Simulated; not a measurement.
# CsIn3, PBEsol: a self-consistent calculation at fixed positions

Program: an electronic-structure code (development build), plane waves with its own PAW datasets. The cell is a known structure type with other elements put in, at an estimated volume, with no exact symmetry. It was generated, and needn't be a real material.

## Input

Lengths are in Å, energies in eV and positions fractional. Keys for the starting density, mixing and convergence are left out.

```yaml
crystal:
  lattice:
    - [5.04872875, -0.14071403, -0.08502746]
    - [-0.14071403, 4.97509098, -0.03102437]
    - [-0.08502746, -0.03102437, 4.88644438]
  atoms:
    - { symbol: Cs, position: [0.015635, 0.017504, 0.986255] }
    - { symbol: In, position: [0.016645, 0.497163, 0.448267] }
    - { symbol: In, position: [0.487641, 0.936052, 0.468323] }
    - { symbol: In, position: [0.496242, 0.52792, 0.053849] }
kpoints:
  mp_grid: { grid: [4, 4, 4], shift: [0.5, 0.5, 0.5] }
magnetization:
  spin_polarized: false
scf:
  occupations: { method: gaussian, width: 0.0308 }
  lower_state_search: "off"
hamiltonian:
  pseudopotentials: { kind: paw }
  xc: pbesol
basis:
  ecutwfc: 420
```

## Result

- Free energy: -22160.8915 eV per cell, -5540.2229 eV per atom (its zero depends on the PAW datasets)
- Energy extrapolated to zero smearing: -22160.8902 eV per cell
- Valence electrons: 48
- k-points at the start of the run: 32
- Spin: not polarised

Electrons near each atom are the smooth valence density's integral over a sphere (radii in Å: Cs 1.40, In 1.40). The spheres may overlap, only waves up to 11 Å⁻¹ are summed, and the values aren't ionic charges.

| Atom | Electrons |
|---|---|
| Cs 1 | 6.77 |
| In 2 | 11.39 |
| In 3 | 11.40 |
| In 4 | 11.41 |

Long-wave Fourier components of the smooth valence density, as its integral over the cell times exp(-iG·r), in electrons:

| h k l | d, Å | Re | Im |
|---|---|---|---|
| 1 0 0 | 5.040 | -4.61 | -2.72 |
| 0 1 0 | 4.969 | -5.26 | 5.01 |
| 0 0 1 | 4.884 | -4.43 | -8.23 |
| 1 -1 0 | 3.643 | -4.30 | 5.63 |
| 1 0 -1 | 3.570 | -3.42 | -1.23 |
| 0 1 -1 | 3.508 | -4.82 | -6.40 |
| 0 1 1 | 3.459 | -2.51 | 2.15 |
| 1 0 1 | 3.448 | -4.32 | 3.02 |
| 1 1 0 | 3.443 | -3.76 | -5.22 |
| 1 -1 -1 | 2.941 | 22.1 | -3.32 |
| 1 -1 1 | 2.900 | 24.3 | -0.15 |
| 1 1 -1 | 2.859 | 23.1 | -0.33 |
| 1 1 1 | 2.771 | 20.8 | 2.47 |
| 2 0 0 | 2.520 | 20.6 | -0.41 |

This state isn't known to be the ground state.
